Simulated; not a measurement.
# Rh4Sb2Ga2N2, PBE: a self-consistent calculation at fixed positions

Program: an electronic-structure code (development build), plane waves with its own PAW datasets. The cell is a known structure type with other elements put in, then strained and with its atoms displaced. It was generated, and needn't be a real material.

## Input

Lengths are in Å, energies in eV and positions fractional. Keys for the starting density, mixing and convergence are left out.

```yaml
crystal:
  lattice:
    - [6.49033, -0.033673, 0.000443]
    - [-0.019556, 3.775635, -0.009434]
    - [-2.696543, -0.005758, 7.835087]
  atoms:
    - { symbol: Rh, position: [0.792691, 0.227023, 0.03294] }
    - { symbol: Rh, position: [0.195152, 0.773673, 0.964149] }
    - { symbol: Rh, position: [0.776916, 0.196563, 0.600296] }
    - { symbol: Rh, position: [0.192795, 0.799737, 0.362667] }
    - { symbol: Sb, position: [0.317598, 0.250518, 0.702331] }
    - { symbol: Sb, position: [0.624512, 0.726374, 0.273933] }
    - { symbol: Ga, position: [0.438632, 0.235301, 0.239717] }
    - { symbol: Ga, position: [0.544597, 0.733973, 0.764742] }
    - { symbol: "N", position: [0.173966, 0.246809, 0.175173] }
    - { symbol: "N", position: [0.813768, 0.719077, 0.836963] }
kpoints:
  mp_grid: { grid: [3, 5, 3], shift: [0.5, 0.5, 0.0] }
magnetization:
  spin_polarized: false
scf:
  occupations: { method: fermi_dirac }
  lower_state_search: "off"
hamiltonian:
  pseudopotentials: { kind: paw }
  xc: pbe
basis:
  ecutwfc: 420
```

## Result

- Free energy: -46900.0235 eV per cell, -4690.0023 eV per atom (its zero depends on the PAW datasets)
- Energy extrapolated to zero smearing: -46899.8316 eV per cell
- Valence electrons: 134
- k-points at the start of the run: 23
- Spin: not polarised

Electrons near each atom are the smooth valence density's integral over a sphere (radii in Å: Rh 1.40, Sb 1.40, Ga 1.40, N 1.02). The spheres may overlap, only waves up to 11 Å⁻¹ are summed, and the values aren't ionic charges.

| Atom | Electrons |
|---|---|
| Rh 1 | 15.77 |
| Rh 2 | 15.79 |
| Rh 3 | 15.76 |
| Rh 4 | 15.85 |
| Sb 5 | 13.25 |
| Sb 6 | 13.46 |
| Ga 7 | 13.70 |
| Ga 8 | 13.26 |
| N 9 | 4.84 |
| N 10 | 4.77 |

Long-wave Fourier components of the smooth valence density, as its integral over the cell times exp(-iG·r), in electrons:

| h k l | d, Å | Re | Im |
|---|---|---|---|
| 0 0 1 | 7.835 | 8.23 | -3.04 |
| 1 0 0 | 6.137 | -15.6 | -2.55 |
| 1 0 -1 | 5.841 | 14.2 | -1.02 |
| 1 0 1 | 4.212 | -1.95 | 0.80 |
| 1 0 -2 | 3.933 | 15.9 | 5.99 |
| 0 0 2 | 3.918 | -18.3 | -1.09 |
| 0 1 0 | 3.775 | 9.35 | -0.12 |
| 0 1 -1 | 3.408 | -5.71 | 5.11 |
| 0 1 1 | 3.394 | 1.04 | 1.99 |
| 2 0 -1 | 3.237 | 11.3 | 4.61 |
| 1 -1 0 | 3.232 | -10.8 | -1.35 |
| 1 1 0 | 3.199 | 18.1 | -2.34 |
| 1 -1 -1 | 3.181 | 5.55 | -2.39 |
| 1 1 -1 | 3.160 | 2.26 | 0.24 |

This state isn't known to be the ground state.
